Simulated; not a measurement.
# GdCo, PBE +U: a self-consistent calculation at fixed positions

Program: an electronic-structure code (development build), plane waves with its own PAW datasets. The cell is a known structure type with other elements put in, then strained and with its atoms displaced. It was generated, and needn't be a real material.

## Input

Lengths are in Å, energies in eV and positions fractional. Keys for the starting density, mixing and convergence are left out.

```yaml
crystal:
  lattice:
    - [3.311184, 0.038152, -0.016718]
    - [0.038152, 3.334058, 1.0e-05]
    - [-0.016718, 1.0e-05, 3.309304]
  atoms:
    - { symbol: Gd, position: [0.983829, 0.995551, 0.98052], spin: 7.0 }
    - { symbol: Co, position: [0.507335, 0.486309, 0.48587], spin: 3.0 }
kpoints:
  mp_grid: { grid: [5, 5, 5], shift: [0.5, 0.5, 0.5] }
magnetization:
  spin_polarized: true
scf:
  occupations: { method: fermi_dirac }
hamiltonian:
  pseudopotentials: { kind: paw }
  xc: pbe
  hubbard:
    projectors: all-electron-ortho-atomic
    sites:
      - { species: Co, l: d, u_eff: 6.79 }
      - { species: Gd, l: f, u_eff: 3.18 }
basis:
  ecutwfc: 420
```

## Result

- Free energy: -14455.5364 eV per cell, -7227.7682 eV per atom (its zero depends on the PAW datasets)
- Energy extrapolated to zero smearing: -14455.5221 eV per cell
- Valence electrons: 35
- k-points at the start of the run: 63
- Spin: collinear
- Total spin moment of the cell: about 5.9 μB

Electrons near each atom are the smooth valence density's integral over a sphere (radii in Å: Gd 1.40, Co 1.39). The spheres may overlap, only waves up to 11 Å⁻¹ are summed, and the values aren't ionic charges. The spin moments are the program's own, from other spheres that don't overlap.

| Atom | Electrons | Spin moment, μB |
|---|---|---|
| Gd 1 | 15.93 | 7.24 |
| Co 2 | 16.56 | -1.81 |

Long-wave Fourier components of the smooth valence density, as its integral over the cell times exp(-iG·r), in electrons:

| h k l | d, Å | Re | Im |
|---|---|---|---|
| 0 1 0 | 3.333 | -1.89 | -0.83 |
| 1 0 0 | 3.310 | -2.00 | 1.76 |
| 0 0 1 | 3.309 | -1.99 | 0.20 |
| 1 1 0 | 2.376 | 19.1 | 1.49 |
| 1 0 -1 | 2.352 | 18.9 | -1.64 |
| 0 1 1 | 2.349 | 18.7 | 3.10 |
| 0 1 -1 | 2.348 | 18.9 | -0.79 |
| 1 0 1 | 2.329 | 18.6 | 2.23 |
| 1 -1 0 | 2.322 | 18.6 | -0.84 |
| 1 1 -1 | 1.937 | -3.15 | 0.50 |
| 1 1 1 | 1.924 | -3.29 | 0.33 |
| 1 -1 -1 | 1.907 | -2.98 | 1.73 |
| 1 -1 1 | 1.895 | -3.31 | 1.56 |
| 0 2 0 | 1.667 | 12.5 | 1.63 |

This state isn't known to be the ground state.
